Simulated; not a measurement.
# BTi, PBE: a self-consistent calculation at fixed positions

Program: an electronic-structure code (development build), plane waves with its own PAW datasets. The cell is a known structure type with other elements put in, then strained and with its atoms displaced. It was generated, and needn't be a real material.

## Input

Lengths are in Å, energies in eV and positions fractional. Keys for the starting density, mixing and convergence are left out.

```yaml
crystal:
  lattice:
    - [2.758418, 0.040372, -0.011345]
    - [0.040372, 2.784779, -0.037772]
    - [-0.011345, -0.037772, 2.898423]
  atoms:
    - { symbol: B, position: [0.021679, 0.019138, 0.97497] }
    - { symbol: Ti, position: [0.531126, 0.53913, 0.422701] }
kpoints:
  mp_grid: { grid: [6, 6, 6], shift: [0.5, 0.0, 0.0] }
magnetization:
  spin_polarized: false
scf:
  occupations: { method: fermi_dirac }
  lower_state_search: "off"
hamiltonian:
  pseudopotentials: { kind: paw }
  xc: pbe
basis:
  ecutwfc: 420
```

## Result

- Free energy: -2655.5828 eV per cell, -1327.7914 eV per atom (its zero depends on the PAW datasets)
- Energy extrapolated to zero smearing: -2655.5413 eV per cell
- Valence electrons: 15
- k-points at the start of the run: 108
- Spin: not polarised

Electrons near each atom are the smooth valence density's integral over a sphere (radii in Å: B 1.15, Ti 1.40). The spheres may overlap, only waves up to 11 Å⁻¹ are summed, and the values aren't ionic charges.

| Atom | Electrons |
|---|---|
| B 1 | 2.71 |
| Ti 2 | 11.29 |

Long-wave Fourier components of the smooth valence density, as its integral over the cell times exp(-iG·r), in electrons:

| h k l | d, Å | Re | Im |
|---|---|---|---|
| 0 0 1 | 2.898 | -5.02 | -3.17 |
| 0 1 0 | 2.783 | -5.47 | 1.54 |
| 1 0 0 | 2.757 | -5.49 | 1.17 |
| 0 1 -1 | 2.034 | 4.14 | -3.40 |
| 1 0 -1 | 2.005 | 4.18 | -3.14 |
| 1 0 1 | 1.990 | 5.00 | 1.35 |
| 1 1 0 | 1.988 | 4.74 | -2.14 |
| 0 1 1 | 1.981 | 5.03 | 1.13 |
| 1 -1 0 | 1.931 | 4.92 | 0.22 |
| 1 1 -1 | 1.658 | -2.07 | 2.87 |
| 1 1 1 | 1.621 | -3.42 | -0.16 |
| 1 -1 1 | 1.617 | -2.94 | -1.78 |
| 1 -1 -1 | 1.597 | -3.06 | 1.44 |
| 0 0 2 | 1.449 | 1.60 | 2.32 |

This state isn't known to be the ground state.
